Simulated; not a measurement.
# O4CaGeLi2, PBE0: a self-consistent calculation at fixed positions

Program: an electronic-structure code (development build), plane waves with its own PAW datasets. The cell is strained, with displaced atoms. It was generated, and needn't be a real material.

## Input

Lengths are in Å, energies in eV and positions fractional. Keys for the starting density, mixing and convergence are left out.

```yaml
crystal:
  lattice:
    - [-2.661919, 2.666953, 3.329867]
    - [2.550793, -2.634074, 3.217611]
    - [2.588774, 2.560928, -3.304236]
  atoms:
    - { symbol: O, position: [0.353041, 0.349984, 0.397609] }
    - { symbol: O, position: [0.648452, 0.054726, 0.013521] }
    - { symbol: O, position: [0.946171, 0.943788, 0.584424] }
    - { symbol: O, position: [0.048841, 0.653056, 0.990458] }
    - { symbol: Ca, position: [0.501297, 0.496302, 0.998621] }
    - { symbol: Ge, position: [0.99824, 0.989958, 0.992655] }
    - { symbol: Li, position: [0.754367, 0.248417, 0.504983] }
    - { symbol: Li, position: [0.255347, 0.764158, 0.512061] }
kpoints:
  mp_grid: { grid: [3, 3, 3], shift: [0, 0, 0] }
magnetization:
  spin_polarized: false
scf:
  occupations: { method: fermi_dirac }
hamiltonian:
  pseudopotentials: { kind: paw }
  xc: pbe0
basis:
  ecutwfc: 420
```

## Result

The hybrid ran on the mesh above. Its free energy and density were then corrected to a 5×5×5 mesh, by adding the change that a PBE run showed between the two meshes.

- Free energy: -8800.6488 eV per cell, -1100.0811 eV per atom (its zero depends on the PAW datasets)
- Valence electrons: 54
- k-points at the start of the run: 14
- Spin: not polarised

Electrons near each atom are the smooth valence density's integral over a sphere (radii in Å: O 0.95, Ca 1.40, Ge 1.40, Li 1.40). The spheres may overlap, only waves up to 11 Å⁻¹ are summed, and the values aren't ionic charges.

| Atom | Electrons |
|---|---|
| O 1 | 5.78 |
| O 2 | 5.74 |
| O 3 | 5.78 |
| O 4 | 5.84 |
| Ca 5 | 8.47 |
| Ge 6 | 14.85 |
| Li 7 | 3.83 |
| Li 8 | 3.59 |

Long-wave Fourier components of the smooth valence density, as the integral over the cell of the density times exp(-iG·r), in electrons:

| h k l | d, Å | Re | Im |
|---|---|---|---|
| 1 0 -1 | 4.108 | 6.97 | -0.78 |
| 1 0 0 | 4.102 | 7.65 | 0.38 |
| 0 1 -1 | 4.066 | 7.92 | 0.72 |
| 0 1 0 | 3.976 | 7.91 | 0.60 |
| 1 -1 0 | 3.715 | 14.8 | -1.24 |
| 0 0 1 | 3.613 | 14.4 | 0.14 |
| 1 1 -1 | 3.272 | 5.68 | 0.47 |
| 1 -1 1 | 2.613 | 3.97 | -0.74 |
| 1 -1 -1 | 2.568 | 3.28 | -0.66 |
| 2 0 -1 | 2.494 | 16.2 | -14.2 |
| 1 1 -2 | 2.446 | 16.6 | 13.3 |
| 0 2 -1 | 2.419 | 15.4 | -12.3 |
| 1 1 0 | 2.405 | 15.9 | 13.9 |
| 2 -1 0 | 2.233 | 1.62 | -6.59 |

This state isn't known to be the ground state.
